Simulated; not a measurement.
# O8P2Cl2In4, PBEsol: a self-consistent calculation at fixed positions

Program: an electronic-structure code (development build), plane waves with its own PAW datasets. The cell is a known structure type with other elements put in, at an estimated volume. It was generated, and needn't be a real material.

## Input

Lengths are in Å, energies in eV and positions fractional. Keys for the starting density, mixing and convergence are left out.

```yaml
crystal:
  lattice:
    - [-13.392428, 0.0, 0.0]
    - [0.0, 0.0, 4.695274]
    - [0.0, 4.295582, 2.347637]
  atoms:
    - { symbol: O, position: [0.838, 0.296, 0.6] }
    - { symbol: O, position: [0.162, 0.896, 0.4] }
    - { symbol: O, position: [0.662, 0.296, 0.6] }
    - { symbol: O, position: [0.338, 0.896, 0.4] }
    - { symbol: O, position: [0.75, 0.945, 0.074] }
    - { symbol: O, position: [0.25, 0.019, 0.926] }
    - { symbol: P, position: [0.75, 0.043, 0.73] }
    - { symbol: P, position: [0.25, 0.773, 0.27] }
    - { symbol: Cl, position: [0.0, 0.5, 0.0] }
    - { symbol: Cl, position: [0.5, 0.5, 0.0] }
    - { symbol: O, position: [0.75, 0.767, 0.652] }
    - { symbol: O, position: [0.25, 0.419, 0.348] }
    - { symbol: In, position: [0.8864, 0.8089, 0.3822] }
    - { symbol: In, position: [0.1136, 0.1911, 0.6178] }
    - { symbol: In, position: [0.6136, 0.8089, 0.3822] }
    - { symbol: In, position: [0.3864, 0.1911, 0.6178] }
kpoints:
  mp_grid: { grid: [2, 5, 4], shift: [0.0, 0.0, 0.5] }
magnetization:
  spin_polarized: false
scf:
  occupations: { method: fermi_dirac }
  lower_state_search: "off"
hamiltonian:
  pseudopotentials: { kind: paw }
  xc: pbesol
basis:
  ecutwfc: 420
```

## Result

- Free energy: -30191.7278 eV per cell, -1886.9830 eV per atom (its zero depends on the PAW datasets)
- Energy extrapolated to zero smearing: -30191.6483 eV per cell
- Valence electrons: 124
- k-points at the start of the run: 20
- Spin: not polarised

Electrons near each atom are the smooth valence density's integral over a sphere (radii in Å: O 0.95, P 1.39, Cl 1.28, In 1.40). The spheres may overlap, only waves up to 11 Å⁻¹ are summed, and the values aren't ionic charges.

| Atom | Electrons |
|---|---|
| O 1 | 5.82 |
| O 2 | 5.82 |
| O 3 | 5.82 |
| O 4 | 5.82 |
| O 5 | 5.90 |
| O 6 | 5.90 |
| P 7 | 9.67 |
| P 8 | 9.67 |
| Cl 9 | 6.06 |
| Cl 10 | 6.06 |
| O 11 | 5.91 |
| O 12 | 5.91 |
| In 13 | 11.28 |
| In 14 | 11.28 |
| In 15 | 11.28 |
| In 16 | 11.28 |

Long-wave Fourier components of the smooth valence density, as its integral over the cell times exp(-iG·r), in electrons:

| h k l | d, Å | Re | Im |
|---|---|---|---|
| 2 0 0 | 6.696 | -22.0 | 0.00 |
| 0 0 1 | 4.296 | -32.6 | 0.00 |
| 0 1 0 | 4.120 | 18.0 | 1.80 |
| 0 1 1 | 4.120 | 18.0 | 1.80 |
| 1 0 1 | 4.090 | -2.91 | 0.00 |
| 1 0 -1 | 4.090 | 2.91 | 0.00 |
| 1 1 0 | 3.938 | -15.1 | -2.79 |
| 1 1 1 | 3.938 | 15.1 | 2.79 |
| 1 -1 0 | 3.938 | 15.1 | -2.79 |
| 1 -1 -1 | 3.938 | -15.1 | 2.79 |
| 2 0 1 | 3.616 | 9.54 | 0.00 |
| 2 0 -1 | 3.616 | 9.54 | 0.00 |
| 2 1 0 | 3.509 | -16.8 | -3.44 |
| 2 1 1 | 3.509 | -16.8 | -3.44 |

This state isn't known to be the ground state.
